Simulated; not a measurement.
# BiAgCs2Se6, a composed functional: a self-consistent calculation at fixed positions

Program: an electronic-structure code (development build), plane waves with its own PAW datasets. The cell is a slab in vacuum. It was generated, and needn't be a real material.

## Input

Lengths are in Å, energies in eV and positions fractional. Keys for the starting density, mixing and convergence are left out.

```yaml
crystal:
  lattice:
    - [7.745411, 0.0, 0.0]
    - [3.939083, -6.612303, 0.0]
    - [0.0, 0.0, 18.865711]
  atoms:
    - { symbol: Bi, position: [0.172621, 0.174679, 0.220069] }
    - { symbol: Ag, position: [0.539831, 0.541575, 0.028712] }
    - { symbol: Cs, position: [0.51386, 0.546637, 0.289433] }
    - { symbol: Cs, position: [0.865094, 0.89352, 0.105372] }
    - { symbol: Se, position: [0.041058, 0.533668, 0.292552] }
    - { symbol: Se, position: [0.830577, 0.348118, 0.128705] }
    - { symbol: Se, position: [0.376551, 0.874266, 0.122425] }
    - { symbol: Se, position: [0.551064, 0.066988, 0.292141] }
    - { symbol: Se, position: [0.359522, 0.364524, 0.112223] }
    - { symbol: Se, position: [0.035016, 0.032728, 0.280096] }
kpoints:
  mp_grid: { grid: [3, 3, 1], shift: [0.0, 0.0, 0.0] }
magnetization:
  spin_polarized: false
scf:
  occupations: { method: fermi_dirac }
  lower_state_search: "off"
hamiltonian:
  pseudopotentials: { kind: paw }
  xc:
    exchange: { pbe: { weight: 1.0, kappa: 0.53, mu: 0.1432 } }
    correlation: pbesol
basis:
  ecutwfc: 420
```

## Result

- Free energy: -63601.5359 eV per cell, -6360.1536 eV per atom (its zero depends on the PAW datasets)
- Energy extrapolated to zero smearing: -63601.3200 eV per cell
- Valence electrons: 148
- k-points at the start of the run: 5
- Spin: not polarised

Electrons near each atom are the smooth valence density's integral over a sphere (radii in Å: Bi 1.40, Ag 1.40, Cs 1.40, Se 1.40). The spheres may overlap, only waves up to 11 Å⁻¹ are summed, and the values aren't ionic charges.

| Atom | Electrons |
|---|---|
| Bi 1 | 13.02 |
| Ag 2 | 17.83 |
| Cs 3 | 6.67 |
| Cs 4 | 6.67 |
| Se 5 | 14.71 |
| Se 6 | 14.77 |
| Se 7 | 14.78 |
| Se 8 | 14.66 |
| Se 9 | 14.65 |
| Se 10 | 15.24 |

Long-wave Fourier components of the smooth valence density, as its integral over the cell times exp(-iG·r), in electrons:

| h k l | d, Å | Re | Im |
|---|---|---|---|
| 0 0 1 | 18.866 | 49.0 | -110 |
| 0 0 2 | 9.433 | -39.4 | -40.0 |
| 1 1 0 | 6.713 | 7.78 | -17.5 |
| 1 0 0 | 6.654 | -11.1 | -12.4 |
| 0 1 0 | 6.612 | -6.42 | -19.2 |
| 1 1 1 | 6.324 | 8.10 | -11.0 |
| 1 1 -1 | 6.324 | 28.6 | -21.0 |
| 0 0 3 | 6.289 | 10.1 | 0.26 |
| 1 0 1 | 6.275 | -36.3 | -5.91 |
| 1 0 -1 | 6.275 | -8.60 | 4.22 |
| 0 1 1 | 6.240 | -37.4 | -10.3 |
| 0 1 -1 | 6.240 | 2.26 | 4.74 |
| 1 1 2 | 5.469 | 3.65 | -12.0 |
| 1 1 -2 | 5.469 | 40.2 | 10.0 |

This state isn't known to be the ground state.
